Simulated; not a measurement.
# K2Al2F8Tl, r2SCAN: a self-consistent calculation at fixed positions

Program: an electronic-structure code (development build), plane waves with its own PAW datasets. The cell is a crystal's, with a point defect. It was generated, and needn't be a real material.

## Input

Lengths are in Å, energies in eV and positions fractional. Keys for the starting density, mixing and convergence are left out.

```yaml
crystal:
  lattice:
    - [5.349063, -0.118378, 0.007096]
    - [-0.118378, 5.391428, 0.082794]
    - [0.008663, 0.101076, 6.625713]
  atoms:
    - { symbol: K, position: [0.027966, 0.516201, 0.487062] }
    - { symbol: K, position: [0.478025, 0.009108, 0.496675] }
    - { symbol: Al, position: [0.014104, 0.984667, 0.005809] }
    - { symbol: Al, position: [0.488628, 0.53414, 0.016476] }
    - { symbol: F, position: [0.007794, 0.011798, 0.272831] }
    - { symbol: F, position: [0.496423, 0.491936, 0.715184] }
    - { symbol: F, position: [0.029011, 0.998964, 0.709079] }
    - { symbol: F, position: [0.520345, 0.498324, 0.283169] }
    - { symbol: F, position: [0.302793, 0.806101, 0.018008] }
    - { symbol: F, position: [0.18718, 0.273898, 0.983058] }
    - { symbol: F, position: [0.688479, 0.176342, 0.001337] }
    - { symbol: F, position: [0.78789, 0.709455, 0.016646] }
    - { symbol: Tl, position: [0.414997, 0.084139, 0.963623] }
kpoints:
  mp_grid: { grid: [4, 4, 3], shift: [0.0, 0.0, 0.5] }
magnetization:
  spin_polarized: false
scf:
  occupations: { method: cold, width: 0.0903 }
  lower_state_search: "off"
hamiltonian:
  pseudopotentials: { kind: paw }
  xc: r2scan
basis:
  ecutwfc: 500
```

## Result

- Free energy: -22090.0824 eV per cell, -1699.2371 eV per atom (its zero depends on the PAW datasets)
- Energy extrapolated to zero smearing: -22090.0814 eV per cell
- Valence electrons: 93
- k-points at the start of the run: 26
- Spin: not polarised

Electrons near each atom are the smooth valence density's integral over a sphere (radii in Å: K 1.40, Al 1.40, F 0.96, Tl 1.40). The spheres may overlap, only waves up to 11 Å⁻¹ are summed, and the values aren't ionic charges.

| Atom | Electrons |
|---|---|
| K 1 | 7.79 |
| K 2 | 7.86 |
| Al 3 | 4.24 |
| Al 4 | 3.63 |
| F 5 | 6.78 |
| F 6 | 6.72 |
| F 7 | 6.73 |
| F 8 | 6.77 |
| F 9 | 7.23 |
| F 10 | 7.19 |
| F 11 | 7.26 |
| F 12 | 6.83 |
| Tl 13 | 15.67 |

Long-wave Fourier components of the smooth valence density, as its integral over the cell times exp(-iG·r), in electrons:

| h k l | d, Å | Re | Im |
|---|---|---|---|
| 0 0 1 | 6.623 | 20.4 | 0.62 |
| 0 1 0 | 5.386 | 11.6 | -5.18 |
| 1 0 0 | 5.345 | -9.70 | -8.33 |
| 0 1 1 | 4.243 | 12.9 | -2.25 |
| 1 0 1 | 4.167 | -4.55 | -4.30 |
| 1 0 -1 | 4.152 | -11.1 | -0.17 |
| 0 1 -1 | 4.117 | 7.38 | -6.23 |
| 1 -1 0 | 3.880 | 8.50 | -9.72 |
| 1 1 0 | 3.713 | 2.35 | -1.94 |
| 1 -1 -1 | 3.377 | 0.77 | -4.97 |
| 1 -1 1 | 3.320 | 3.69 | -4.74 |
| 0 0 2 | 3.312 | 19.9 | 1.64 |
| 1 1 1 | 3.272 | -4.27 | -3.51 |
| 1 1 -1 | 3.206 | -2.62 | 0.42 |

This state isn't known to be the ground state.
